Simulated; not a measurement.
# Se4K4Eu2, r2SCAN: a self-consistent calculation at fixed positions

Program: an electronic-structure code (development build), plane waves with its own PAW datasets. The cell is a known structure type with other elements put in, then strained and with its atoms displaced. It was generated, and needn't be a real material.

## Input

Lengths are in Å, energies in eV and positions fractional. Keys for the starting density, mixing and convergence are left out.

```yaml
crystal:
  lattice:
    - [0.006562, -0.033267, 7.059077]
    - [7.577084, 0.048272, 0.00714]
    - [3.830787, 7.289939, -3.560104]
  atoms:
    - { symbol: Se, position: [0.889845, 0.291904, 0.802246] }
    - { symbol: Se, position: [0.095723, 0.69163, 0.209043] }
    - { symbol: Se, position: [0.591055, 0.089093, 0.212407] }
    - { symbol: Se, position: [0.374233, 0.908456, 0.76782] }
    - { symbol: K, position: [0.158146, 0.155379, 0.30129] }
    - { symbol: K, position: [0.820205, 0.793275, 0.749205] }
    - { symbol: K, position: [0.331762, 0.491871, 0.676632] }
    - { symbol: K, position: [0.638603, 0.53564, 0.279131] }
    - { symbol: Eu, position: [0.229905, 0.012905, 0.946726] }
    - { symbol: Eu, position: [0.790584, 0.963539, 0.036252] }
kpoints:
  mp_grid: { grid: [3, 3, 3], shift: [0.0, 0.5, 0.5] }
magnetization:
  spin_polarized: false
scf:
  occupations: { method: fermi_dirac }
  lower_state_search: standard
hamiltonian:
  pseudopotentials: { kind: paw }
  xc: r2scan
basis:
  ecutwfc: 500
```

## Result

- Free energy: -45641.2564 eV per cell, -4564.1256 eV per atom (its zero depends on the PAW datasets)
- Energy extrapolated to zero smearing: -45641.0984 eV per cell
- Valence electrons: 134
- k-points at the start of the run: 14
- Spin: not polarised

Electrons near each atom are the smooth valence density's integral over a sphere (radii in Å: Se 1.40, K 1.40, Eu 1.40). The spheres may overlap, only waves up to 11 Å⁻¹ are summed, and the values aren't ionic charges.

| Atom | Electrons |
|---|---|
| Se 1 | 15.14 |
| Se 2 | 15.25 |
| Se 3 | 15.01 |
| Se 4 | 15.14 |
| K 5 | 7.80 |
| K 6 | 7.81 |
| K 7 | 7.79 |
| K 8 | 7.80 |
| Eu 9 | 14.96 |
| Eu 10 | 15.03 |

Long-wave Fourier components of the smooth valence density, as its integral over the cell times exp(-iG·r), in electrons:

| h k l | d, Å | Re | Im |
|---|---|---|---|
| 0 0 1 | 7.248 | 35.3 | 1.25 |
| 0 1 1 | 6.750 | 34.1 | 3.60 |
| 0 1 0 | 6.680 | 36.2 | 4.17 |
| 1 0 -1 | 6.370 | 1.36 | 4.24 |
| 1 0 0 | 6.323 | 4.97 | -2.06 |
| 1 1 0 | 5.170 | -0.44 | -1.94 |
| 1 -1 -1 | 5.160 | 5.95 | -0.31 |
| 1 -1 -2 | 4.235 | 20.9 | 1.09 |
| 1 1 1 | 4.212 | 35.3 | 3.82 |
| 1 1 -1 | 4.205 | -33.7 | -0.89 |
| 1 -1 0 | 4.173 | -18.1 | -3.30 |
| 0 1 2 | 4.098 | 24.4 | 2.16 |
| 0 1 -1 | 4.051 | 25.4 | -0.02 |
| 1 0 -2 | 4.005 | -0.74 | -5.30 |

This state isn't known to be the ground state.
